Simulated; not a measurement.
# NiBr2, PBEsol: a self-consistent calculation at fixed positions

Program: an electronic-structure code (development build), plane waves with its own PAW datasets. The cell is a known structure type with other elements put in, then strained and with its atoms displaced. It was generated, and needn't be a real material.

## Input

Lengths are in Å, energies in eV and positions fractional. Keys for the starting density, mixing and convergence are left out.

```yaml
crystal:
  lattice:
    - [3.810812, -0.048896, 0.00217]
    - [-1.947751, 3.294332, -0.025324]
    - [0.031709, -2.224785, 6.033564]
  atoms:
    - { symbol: Ni, position: [0.055154, 0.079189, 0.033846] }
    - { symbol: Br, position: [0.592395, 0.231419, 0.787258] }
    - { symbol: Br, position: [0.352227, 0.781867, 0.231637] }
kpoints:
  mp_grid: { grid: [6, 6, 3], shift: [0.5, 0.0, 0.0] }
magnetization:
  spin_polarized: false
scf:
  occupations: { method: gaussian, width: 0.059 }
  lower_state_search: "off"
hamiltonian:
  pseudopotentials: { kind: paw }
  xc: pbesol
basis:
  ecutwfc: 420
```

## Result

- Free energy: -11278.1109 eV per cell, -3759.3703 eV per atom (its zero depends on the PAW datasets)
- Energy extrapolated to zero smearing: -11278.1053 eV per cell
- Valence electrons: 32
- k-points at the start of the run: 54
- Spin: not polarised

Electrons near each atom are the smooth valence density's integral over a sphere (radii in Å: Ni 1.38, Br 1.40). The spheres may overlap, only waves up to 11 Å⁻¹ are summed, and the values aren't ionic charges.

| Atom | Electrons |
|---|---|
| Ni 1 | 17.48 |
| Br 2 | 6.00 |
| Br 3 | 6.14 |

Long-wave Fourier components of the smooth valence density, as the integral over the cell of the density times exp(-iG·r), in electrons:

| h k l | d, Å | Re | Im |
|---|---|---|---|
| 0 0 1 | 6.017 | 18.1 | -3.58 |
| 1 -1 0 | 3.269 | 8.88 | 1.03 |
| 0 1 -1 | 3.225 | 7.38 | -4.07 |
| 1 0 0 | 3.200 | 8.60 | -5.56 |
| 1 -1 1 | 3.132 | 16.6 | -0.41 |
| 1 0 -1 | 3.069 | 16.6 | -1.08 |
| 0 1 0 | 3.059 | 12.9 | -6.58 |
| 0 0 2 | 3.009 | 7.12 | -5.00 |
| 1 -1 -1 | 2.668 | 8.77 | 3.65 |
| 0 1 -2 | 2.666 | 10.6 | -1.11 |
| 1 0 1 | 2.632 | 7.32 | -7.16 |
| 1 -1 2 | 2.458 | 15.0 | -3.00 |
| 1 0 -2 | 2.426 | 15.0 | 1.81 |
| 0 1 1 | 2.405 | 12.3 | -8.21 |

This state isn't known to be the ground state. Spin polarisation was switched off, and a magnetic state may lie much lower.
